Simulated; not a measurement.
# Rb2O10Mn2H2, PBE: a self-consistent calculation at fixed positions

Program: an electronic-structure code (development build), plane waves with its own PAW datasets. The cell is a known structure type with other elements put in, at an estimated volume. It was generated, and needn't be a real material.

## Input

Lengths are in Å, energies in eV and positions fractional. Keys for the starting density, mixing and convergence are left out.

```yaml
crystal:
  lattice:
    - [2.414862, 4.182664, 0.0]
    - [-2.414862, 4.182664, 0.0]
    - [0.0, 0.0, 9.866976]
  atoms:
    - { symbol: Rb, position: [0.0, 0.0, 0.0] }
    - { symbol: Rb, position: [0.0, 0.0, 0.5] }
    - { symbol: O, position: [0.3333, 0.3334, 0.435] }
    - { symbol: O, position: [0.6666, 0.6667, 0.935] }
    - { symbol: O, position: [0.3333, 0.3334, 0.065] }
    - { symbol: O, position: [0.6667, 0.6667, 0.565] }
    - { symbol: Mn, position: [0.3333, 0.3334, 0.25] }
    - { symbol: Mn, position: [0.6666, 0.6667, 0.75] }
    - { symbol: O, position: [0.811, 0.811, 0.25] }
    - { symbol: O, position: [0.189, 0.622, 0.75] }
    - { symbol: O, position: [0.378, 0.811, 0.25] }
    - { symbol: O, position: [0.189, 0.189, 0.75] }
    - { symbol: O, position: [0.811, 0.378, 0.25] }
    - { symbol: O, position: [0.622, 0.189, 0.75] }
    - { symbol: H, position: [0.6667, 0.6666, 0.25] }
    - { symbol: H, position: [0.3334, 0.3333, 0.75] }
kpoints:
  mp_grid: { grid: [4, 4, 2], shift: [0.0, 0.0, 0.5] }
magnetization:
  spin_polarized: false
scf:
  occupations: { method: fermi_dirac }
  lower_state_search: "off"
hamiltonian:
  pseudopotentials: { kind: paw }
  xc: pbe
basis:
  ecutwfc: 420
```

## Result

- Free energy: -20015.5110 eV per cell, -1250.9694 eV per atom (its zero depends on the PAW datasets)
- Energy extrapolated to zero smearing: -20015.2874 eV per cell
- Valence electrons: 110
- k-points at the start of the run: 16
- Spin: not polarised

Electrons near each atom are the smooth valence density's integral over a sphere (radii in Å: Rb 1.40, O 0.95, Mn 1.40, H 0.66). The spheres may overlap, only waves up to 11 Å⁻¹ are summed, and the values aren't ionic charges.

| Atom | Electrons |
|---|---|
| Rb 1 | 7.52 |
| Rb 2 | 7.52 |
| O 3 | 5.42 |
| O 4 | 5.42 |
| O 5 | 5.42 |
| O 6 | 5.42 |
| Mn 7 | 14.70 |
| Mn 8 | 14.70 |
| O 9 | 5.42 |
| O 10 | 5.42 |
| O 11 | 5.42 |
| O 12 | 5.42 |
| O 13 | 5.42 |
| O 14 | 5.42 |
| H 15 | 0.98 |
| H 16 | 0.98 |

Long-wave Fourier components of the smooth valence density, as its integral over the cell times exp(-iG·r), in electrons:

| h k l | d, Å | Re | Im |
|---|---|---|---|
| 0 0 2 | 4.934 | -30.8 | 0.00 |
| 1 1 0 | 4.183 | -10.8 | 0.00 |
| 0 1 0 | 4.183 | -10.8 | 0.01 |
| 1 0 0 | 4.183 | -10.8 | -0.01 |
| 1 1 1 | 3.851 | 14.2 | 0.00 |
| 1 1 -1 | 3.851 | -14.1 | 0.00 |
| 0 1 1 | 3.851 | -14.1 | 0.01 |
| 0 1 -1 | 3.851 | 14.1 | -0.01 |
| 1 0 1 | 3.851 | -14.2 | -0.01 |
| 1 0 -1 | 3.851 | 14.1 | 0.01 |
| 1 1 2 | 3.190 | 13.6 | 0.00 |
| 1 1 -2 | 3.190 | 13.6 | 0.00 |
| 0 1 2 | 3.190 | 13.6 | 0.00 |
| 0 1 -2 | 3.190 | 13.6 | 0.00 |

This state isn't known to be the ground state.
